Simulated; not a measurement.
# Si2Ti5B, PBE: a self-consistent calculation at fixed positions

Program: an electronic-structure code (development build), plane waves with its own PAW datasets. The cell is a crystal's, with a point defect. It was generated, and needn't be a real material.

## Input

Lengths are in Å, energies in eV and positions fractional. Keys for the starting density, mixing and convergence are left out.

```yaml
crystal:
  lattice:
    - [3.415176, 5.871953, -0.037203]
    - [-3.487311, 5.9136, 0.028316]
    - [-0.032152, -0.002518, 3.37527]
  atoms:
    - { symbol: Si, position: [0.325691, 0.338224, 0.49334] }
    - { symbol: Si, position: [0.682723, 0.624224, 0.531503] }
    - { symbol: Ti, position: [0.35406, 0.036878, 0.067657] }
    - { symbol: Ti, position: [0.061592, 0.53513, 0.06053] }
    - { symbol: Ti, position: [0.234347, 0.765923, 0.490075] }
    - { symbol: Ti, position: [0.791559, 0.976457, 0.579563] }
    - { symbol: Ti, position: [0.013154, 0.186291, 0.547084] }
    - { symbol: B, position: [0.022383, 0.949313, 0.943728] }
kpoints:
  mp_grid: { grid: [3, 3, 5], shift: [0.5, 0.0, 0.0] }
magnetization:
  spin_polarized: false
scf:
  occupations: { method: fermi_dirac }
  lower_state_search: "off"
hamiltonian:
  pseudopotentials: { kind: paw }
  xc: pbe
basis:
  ecutwfc: 420
```

## Result

- Free energy: -13925.1034 eV per cell, -1740.6379 eV per atom (its zero depends on the PAW datasets)
- Energy extrapolated to zero smearing: -13924.9608 eV per cell
- Valence electrons: 71
- k-points at the start of the run: 23
- Spin: not polarised

Electrons near each atom are the smooth valence density's integral over a sphere (radii in Å: Si 1.40, Ti 1.40, B 1.15). The spheres may overlap, only waves up to 11 Å⁻¹ are summed, and the values aren't ionic charges.

| Atom | Electrons |
|---|---|
| Si 1 | 3.72 |
| Si 2 | 3.09 |
| Ti 3 | 10.98 |
| Ti 4 | 11.11 |
| Ti 5 | 11.26 |
| Ti 6 | 11.12 |
| Ti 7 | 11.25 |
| B 8 | 3.25 |

Long-wave Fourier components of the smooth valence density, as its integral over the cell times exp(-iG·r), in electrons:

| h k l | d, Å | Re | Im |
|---|---|---|---|
| 0 1 0 | 5.987 | 14.1 | 2.51 |
| 1 0 0 | 5.924 | 17.3 | -13.7 |
| 1 1 0 | 5.892 | -1.81 | 0.00 |
| 1 -1 0 | 3.451 | -7.41 | 5.61 |
| 1 2 0 | 3.432 | -2.88 | 2.73 |
| 2 1 0 | 3.396 | -4.73 | 2.28 |
| 0 0 1 | 3.375 | -9.22 | 0.23 |
| 0 2 0 | 2.994 | 8.65 | -7.05 |
| 2 0 0 | 2.962 | -2.81 | 2.43 |
| 0 1 1 | 2.960 | -6.06 | 3.01 |
| 1 0 -1 | 2.954 | 2.29 | -8.96 |
| 2 2 0 | 2.946 | -1.49 | -2.19 |
| 1 1 -1 | 2.931 | -16.6 | -5.38 |
| 1 1 1 | 2.926 | -19.8 | 5.86 |

This state isn't known to be the ground state.
